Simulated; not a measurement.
# Nb4I2, PBE with spin-orbit coupling: a self-consistent calculation at fixed positions

Program: an electronic-structure code (development build), plane waves with its own PAW datasets. The cell is a known structure type with other elements put in, at an estimated volume. It was generated, and needn't be a real material.

## Input

Lengths are in Å, energies in eV and positions fractional. Keys for the starting density, mixing and convergence are left out.

```yaml
crystal:
  lattice:
    - [6.27127808, 0.0, 0.0]
    - [0.0, 6.27127808, 0.0]
    - [0.0, 0.0, 3.84783497]
  atoms:
    - { symbol: Nb, position: [0.296, 0.296, 0.0], spin: 1, spin_axis: [0.0, 0.0, 1.0] }
    - { symbol: Nb, position: [0.204, 0.796, 0.5], spin: 1, spin_axis: [0.0, 0.0, 1.0] }
    - { symbol: Nb, position: [0.704, 0.704, 0.0], spin: 1, spin_axis: [0.0, 0.0, 1.0] }
    - { symbol: Nb, position: [0.796, 0.204, 0.5], spin: 1, spin_axis: [0.0, 0.0, 1.0] }
    - { symbol: I, position: [0.0, 0.0, 0.0] }
    - { symbol: I, position: [0.5, 0.5, 0.5] }
kpoints:
  mp_grid: { grid: [3, 3, 5], shift: [0.0, 0.0, 0.0] }
magnetization:
  noncollinear: true
  spin_orbit: true
scf:
  occupations: { method: fermi_dirac }
hamiltonian:
  pseudopotentials: { kind: paw_fr }
  xc: pbe
basis:
  ecutwfc: 420
```

## Result

- Free energy: -33235.1641 eV per cell, -5539.1940 eV per atom (its zero depends on the PAW datasets)
- Energy extrapolated to zero smearing: -33235.0140 eV per cell
- Valence electrons: 86
- k-points at the start of the run: 9
- Spin: spinor wavefunctions, with every site's spin moment under 0.01 μB

Electrons near each atom are the smooth valence density's integral over a sphere (radii in Å: Nb 1.40, I 1.40). The spheres may overlap, only waves up to 11 Å⁻¹ are summed, and the values aren't ionic charges.

| Atom | Electrons |
|---|---|
| Nb 1 | 11.30 |
| Nb 2 | 11.30 |
| Nb 3 | 11.30 |
| Nb 4 | 11.30 |
| I 5 | 15.60 |
| I 6 | 15.60 |

Long-wave Fourier components of the smooth valence density, as its integral over the cell times exp(-iG·r), in electrons:

| h k l | d, Å | Re | Im |
|---|---|---|---|
| 1 1 0 | 4.434 | 28.8 | 0.00 |
| 1 -1 0 | 4.434 | 28.8 | 0.00 |
| 0 1 1 | 3.280 | 13.1 | 0.00 |
| 0 1 -1 | 3.280 | 13.1 | 0.00 |
| 1 0 1 | 3.280 | 13.1 | 0.00 |
| 1 0 -1 | 3.280 | 13.1 | 0.00 |
| 0 2 0 | 3.136 | -2.76 | 0.00 |
| 2 0 0 | 3.136 | -2.76 | 0.00 |
| 1 1 1 | 2.906 | -23.9 | 0.00 |
| 1 1 -1 | 2.906 | -23.9 | 0.00 |
| 1 -1 1 | 2.906 | 23.9 | 0.00 |
| 1 -1 -1 | 2.906 | 23.9 | 0.00 |
| 1 2 0 | 2.805 | 13.1 | 0.00 |
| 1 -2 0 | 2.805 | -13.1 | 0.00 |

This state isn't known to be the ground state.
